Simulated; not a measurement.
# Sn6Co6Pd, PBEsol: a self-consistent calculation at fixed positions

Program: an electronic-structure code (development build), plane waves with its own PAW datasets. The cell is a known structure type with other elements put in, then strained and with its atoms displaced. It was generated, and needn't be a real material.

## Input

Lengths are in Å, energies in eV and positions fractional. Keys for the starting density, mixing and convergence are left out.

```yaml
crystal:
  lattice:
    - [5.371808, -0.005615, -0.016853]
    - [-2.690766, 4.657802, 0.019555]
    - [-0.025738, 0.019626, 8.18885]
  atoms:
    - { symbol: Sn, position: [0.319523, 0.673757, 0.003872] }
    - { symbol: Sn, position: [0.668486, 0.342725, 0.011781] }
    - { symbol: Co, position: [0.036878, 0.527491, 0.274312] }
    - { symbol: Co, position: [0.540488, 0.025454, 0.251428] }
    - { symbol: Co, position: [0.519676, 0.524222, 0.262509] }
    - { symbol: Co, position: [0.45226, 0.97384, 0.764182] }
    - { symbol: Co, position: [0.019388, 0.527267, 0.764876] }
    - { symbol: Co, position: [0.490481, 0.547145, 0.7422] }
    - { symbol: Sn, position: [0.968021, 0.984455, 0.334831] }
    - { symbol: Sn, position: [0.002724, 0.048125, 0.639623] }
    - { symbol: Pd, position: [0.01091, 0.01042, 0.991605] }
    - { symbol: Sn, position: [0.286625, 0.640453, 0.48523] }
    - { symbol: Sn, position: [0.656727, 0.347702, 0.479148] }
kpoints:
  mp_grid: { grid: [4, 4, 3], shift: [0.5, 0.5, 0.0] }
magnetization:
  spin_polarized: false
scf:
  occupations: { method: gaussian, width: 0.2968 }
  lower_state_search: "off"
hamiltonian:
  pseudopotentials: { kind: paw }
  xc: pbesol
basis:
  ecutwfc: 420
```

## Result

- Free energy: -73160.8070 eV per cell, -5627.7544 eV per atom (its zero depends on the PAW datasets)
- Energy extrapolated to zero smearing: -73160.5367 eV per cell
- Valence electrons: 204
- k-points at the start of the run: 24
- Spin: not polarised

Electrons near each atom are the smooth valence density's integral over a sphere (radii in Å: Sn 1.40, Co 1.39, Pd 1.40). The spheres may overlap, only waves up to 11 Å⁻¹ are summed, and the values aren't ionic charges.

| Atom | Electrons |
|---|---|
| Sn 1 | 12.63 |
| Sn 2 | 12.47 |
| Co 3 | 17.36 |
| Co 4 | 17.02 |
| Co 5 | 17.13 |
| Co 6 | 16.79 |
| Co 7 | 16.88 |
| Co 8 | 16.77 |
| Sn 9 | 12.56 |
| Sn 10 | 12.42 |
| Pd 11 | 17.08 |
| Sn 12 | 12.93 |
| Sn 13 | 12.63 |

Long-wave Fourier components of the smooth valence density, as its integral over the cell times exp(-iG·r), in electrons:

| h k l | d, Å | Re | Im |
|---|---|---|---|
| 0 0 1 | 8.189 | 0.57 | -4.35 |
| 1 -1 0 | 4.657 | -16.5 | 6.77 |
| 0 1 0 | 4.655 | -17.0 | 8.73 |
| 1 0 0 | 4.649 | -11.0 | -5.88 |
| 0 0 2 | 4.094 | -37.6 | 13.6 |
| 1 -1 -1 | 4.062 | 1.65 | -2.90 |
| 0 1 1 | 4.055 | 4.30 | 2.83 |
| 1 0 -1 | 4.048 | -10.4 | -2.89 |
| 0 1 -1 | 4.038 | 12.7 | -0.49 |
| 1 0 1 | 4.037 | 12.5 | 0.93 |
| 1 -1 1 | 4.035 | -2.38 | -2.39 |
| 1 -1 -2 | 3.087 | 13.0 | 1.16 |
| 0 1 2 | 3.082 | 7.73 | -15.6 |
| 1 0 -2 | 3.077 | 17.4 | -1.63 |

This state isn't known to be the ground state.
